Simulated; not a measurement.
# Ir2O4, LDA +U with spin-orbit coupling: a self-consistent calculation at fixed positions

Program: an electronic-structure code (development build), plane waves with its own PAW datasets. The cell is a known structure type with other elements put in, at an estimated volume. It was generated, and needn't be a real material.

## Input

Lengths are in Å, energies in eV and positions fractional. Keys for the starting density, mixing and convergence are left out.

```yaml
crystal:
  lattice:
    - [4.67772155, 0.0, 0.0]
    - [0.0, 4.67772155, 0.0]
    - [0.0, 0.0, 3.0749081]
  atoms:
    - { symbol: Ir, position: [0.0, 0.0, 0.0] }
    - { symbol: Ir, position: [0.5, 0.5, 0.5] }
    - { symbol: O, position: [0.304, 0.304, 0.0] }
    - { symbol: O, position: [0.696, 0.696, 0.0] }
    - { symbol: O, position: [0.804, 0.196, 0.5] }
    - { symbol: O, position: [0.196, 0.804, 0.5] }
kpoints:
  mp_grid: { grid: [4, 4, 6], shift: [0.0, 0.0, 0.5] }
magnetization:
  noncollinear: true
  spin_orbit: true
scf:
  occupations: { method: fermi_dirac }
hamiltonian:
  pseudopotentials: { kind: paw_fr }
  xc: lda
  hubbard:
    projectors: all-electron-ortho-atomic
    sites: [{ species: Ir, l: d, u_eff: 2.36 }]
    double_counting: amf
basis:
  ecutwfc: 420
```

## Result

- Free energy: -25605.5526 eV per cell, -4267.5921 eV per atom (its zero depends on the PAW datasets)
- Energy extrapolated to zero smearing: -25605.5056 eV per cell
- Valence electrons: 58
- k-points at the start of the run: 18
- Spin: spinor wavefunctions, with every site's spin moment under 0.01 μB

Electrons near each atom are the smooth valence density's integral over a sphere (radii in Å: Ir 1.40, O 0.95). The spheres may overlap, only waves up to 11 Å⁻¹ are summed, and the values aren't ionic charges.

| Atom | Electrons |
|---|---|
| Ir 1 | 16.36 |
| Ir 2 | 16.36 |
| O 3 | 5.71 |
| O 4 | 5.71 |
| O 5 | 5.71 |
| O 6 | 5.71 |

Eigenvalues of the Hubbard occupation matrices (spin and orbital together):

- Ir 1 5d: 0.40 0.40 0.42 0.42 0.77 0.77 0.94 0.94 0.98 0.98
- Ir 2 5d: 0.40 0.40 0.42 0.42 0.77 0.77 0.94 0.94 0.98 0.98

Long-wave Fourier components of the smooth valence density, as its integral over the cell times exp(-iG·r), in electrons:

| h k l | d, Å | Re | Im |
|---|---|---|---|
| 1 1 0 | 3.308 | 23.2 | 0.00 |
| 1 -1 0 | 3.308 | 23.2 | 0.00 |
| 0 1 1 | 2.570 | 11.3 | 0.00 |
| 0 1 -1 | 2.570 | 11.3 | 0.00 |
| 1 0 1 | 2.570 | 11.3 | 0.00 |
| 1 0 -1 | 2.570 | 11.3 | 0.00 |
| 0 2 0 | 2.339 | 3.61 | 0.00 |
| 2 0 0 | 2.339 | 3.61 | 0.00 |
| 1 1 1 | 2.252 | -12.2 | 0.00 |
| 1 1 -1 | 2.252 | -12.2 | 0.00 |
| 1 -1 1 | 2.252 | 12.2 | 0.00 |
| 1 -1 -1 | 2.252 | 12.2 | 0.00 |
| 1 2 0 | 2.092 | 7.50 | 0.00 |
| 1 -2 0 | 2.092 | -7.50 | 0.00 |

This state isn't known to be the ground state.
